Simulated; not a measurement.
# Rh4Se4, a composed functional: a self-consistent calculation at fixed positions

Program: an electronic-structure code (development build), plane waves with its own PAW datasets. The cell is a known structure type with other elements put in, at an estimated volume. It was generated, and needn't be a real material.

## Input

Lengths are in Å, energies in eV and positions fractional. Keys for the starting density, mixing and convergence are left out.

```yaml
crystal:
  lattice:
    - [-3.58072133, 3.58072133, 3.12531766]
    - [3.58072133, -3.58072133, 3.12531766]
    - [3.58072133, 3.58072133, -3.12531766]
  atoms:
    - { symbol: Rh, position: [0.25, 0.25, 0.0] }
    - { symbol: Rh, position: [0.75, 0.75, 0.0] }
    - { symbol: Rh, position: [0.75, 0.25, 0.5] }
    - { symbol: Rh, position: [0.25, 0.75, 0.5] }
    - { symbol: Se, position: [0.679, 0.179, 0.858] }
    - { symbol: Se, position: [0.179, 0.321, 0.5] }
    - { symbol: Se, position: [0.321, 0.821, 0.142] }
    - { symbol: Se, position: [0.821, 0.679, 0.5] }
kpoints:
  mp_grid: { grid: [4, 4, 4], shift: [0.5, 0.5, 0.5] }
magnetization:
  spin_polarized: false
scf:
  occupations: { method: fermi_dirac, width: 0.0202 }
  lower_state_search: "off"
hamiltonian:
  pseudopotentials: { kind: paw }
  xc:
    exchange: { pbe: { weight: 1.0, kappa: 1.21, mu: 0.2702 } }
    correlation: lda
basis:
  ecutwfc: 420
```

## Result

- Free energy: -48140.7409 eV per cell, -6017.5926 eV per atom (its zero depends on the PAW datasets)
- Energy extrapolated to zero smearing: -48140.7331 eV per cell
- Valence electrons: 132
- k-points at the start of the run: 11
- Spin: not polarised

Electrons near each atom are the smooth valence density's integral over a sphere (radii in Å: Rh 1.40, Se 1.40). The spheres may overlap, only waves up to 11 Å⁻¹ are summed, and the values aren't ionic charges.

| Atom | Electrons |
|---|---|
| Rh 1 | 15.86 |
| Rh 2 | 15.86 |
| Rh 3 | 16.44 |
| Rh 4 | 16.44 |
| Se 5 | 15.08 |
| Se 6 | 15.08 |
| Se 7 | 15.08 |
| Se 8 | 15.08 |

Long-wave Fourier components of the smooth valence density, as its integral over the cell times exp(-iG·r), in electrons:

| h k l | d, Å | Re | Im |
|---|---|---|---|
| 0 0 1 | 5.064 | -10.1 | 0.00 |
| 1 -1 0 | 5.064 | -10.1 | 0.00 |
| 1 -1 1 | 3.581 | 18.6 | 0.00 |
| 1 -1 -1 | 3.581 | 18.6 | 0.00 |
| 1 1 -1 | 3.125 | 0.10 | 0.00 |
| 2 -1 -1 | 2.850 | -29.5 | 0.00 |
| 0 1 1 | 2.850 | 29.5 | 0.00 |
| 0 1 -2 | 2.850 | -29.5 | 0.00 |
| 1 0 1 | 2.850 | -29.5 | 0.00 |
| 1 0 -2 | 2.850 | 29.5 | 0.00 |
| 1 -2 0 | 2.850 | -29.5 | 0.00 |
| 1 -2 1 | 2.850 | 29.5 | 0.00 |
| 2 -1 0 | 2.850 | 29.5 | 0.00 |
| 0 2 -1 | 2.660 | -7.41 | 0.00 |

This state isn't known to be the ground state.
